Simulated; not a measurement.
# ReO6HoNa2, r2SCAN: a self-consistent calculation at fixed positions

Program: an electronic-structure code (development build), plane waves with its own PAW datasets. The cell is a known structure type with other elements put in, then strained and with its atoms displaced. It was generated, and needn't be a real material.

## Input

Lengths are in Å, energies in eV and positions fractional. Keys for the starting density, mixing and convergence are left out.

```yaml
crystal:
  lattice:
    - [-0.013501, 4.042829, 3.960486]
    - [3.906582, 0.05913, 3.887855]
    - [3.962373, 4.025989, 0.003339]
  atoms:
    - { symbol: Re, position: [0.994916, 0.009821, 0.001401] }
    - { symbol: O, position: [0.730796, 0.232598, 0.268939] }
    - { symbol: O, position: [0.233714, 0.772297, 0.224325] }
    - { symbol: O, position: [0.240485, 0.757108, 0.769163] }
    - { symbol: O, position: [0.734516, 0.273079, 0.756783] }
    - { symbol: O, position: [0.247368, 0.265741, 0.734628] }
    - { symbol: O, position: [0.769097, 0.754978, 0.23203] }
    - { symbol: Ho, position: [0.504524, 0.503308, 0.493712] }
    - { symbol: Na, position: [0.246112, 0.238829, 0.264509] }
    - { symbol: Na, position: [0.761047, 0.751552, 0.732429] }
kpoints:
  mp_grid: { grid: [4, 4, 4], shift: [0.5, 0.5, 0.5] }
magnetization:
  spin_polarized: false
scf:
  occupations: { method: fermi_dirac, width: 0.0114 }
hamiltonian:
  pseudopotentials: { kind: paw }
  xc: r2scan
basis:
  ecutwfc: 500
```

## Result

- Free energy: -28602.0344 eV per cell, -2860.2034 eV per atom (its zero depends on the PAW datasets)
- Energy extrapolated to zero smearing: -28602.0281 eV per cell
- Valence electrons: 90
- k-points at the start of the run: 32
- Spin: not polarised

Electrons near each atom are the smooth valence density's integral over a sphere (radii in Å: Re 1.40, O 0.95, Ho 1.40, Na 1.40). The spheres may overlap, only waves up to 11 Å⁻¹ are summed, and the values aren't ionic charges.

| Atom | Electrons |
|---|---|
| Re 1 | 14.47 |
| O 2 | 5.81 |
| O 3 | 5.78 |
| O 4 | 5.76 |
| O 5 | 5.76 |
| O 6 | 5.78 |
| O 7 | 5.81 |
| Ho 8 | 19.98 |
| Na 9 | 8.19 |
| Na 10 | 8.19 |

Long-wave Fourier components of the smooth valence density, as its integral over the cell times exp(-iG·r), in electrons:

| h k l | d, Å | Re | Im |
|---|---|---|---|
| 1 0 0 | 4.607 | -4.74 | 0.76 |
| 1 1 1 | 4.585 | -3.05 | -0.20 |
| 0 0 1 | 4.581 | -6.23 | -0.64 |
| 0 1 0 | 4.495 | -4.86 | -0.28 |
| 1 0 1 | 4.004 | 21.8 | -0.80 |
| 0 1 1 | 3.941 | 21.4 | -0.54 |
| 1 1 0 | 3.921 | 21.3 | 0.85 |
| 2 1 1 | 2.829 | 24.6 | -0.27 |
| 1 1 2 | 2.824 | 24.7 | 1.55 |
| 1 0 -1 | 2.805 | 24.6 | -1.11 |
| 1 -1 0 | 2.793 | 24.6 | -2.57 |
| 0 1 -1 | 2.775 | 24.4 | 3.58 |
| 1 2 1 | 2.755 | 24.1 | -1.20 |
| 2 1 2 | 2.423 | -5.93 | -0.43 |

This state isn't known to be the ground state.
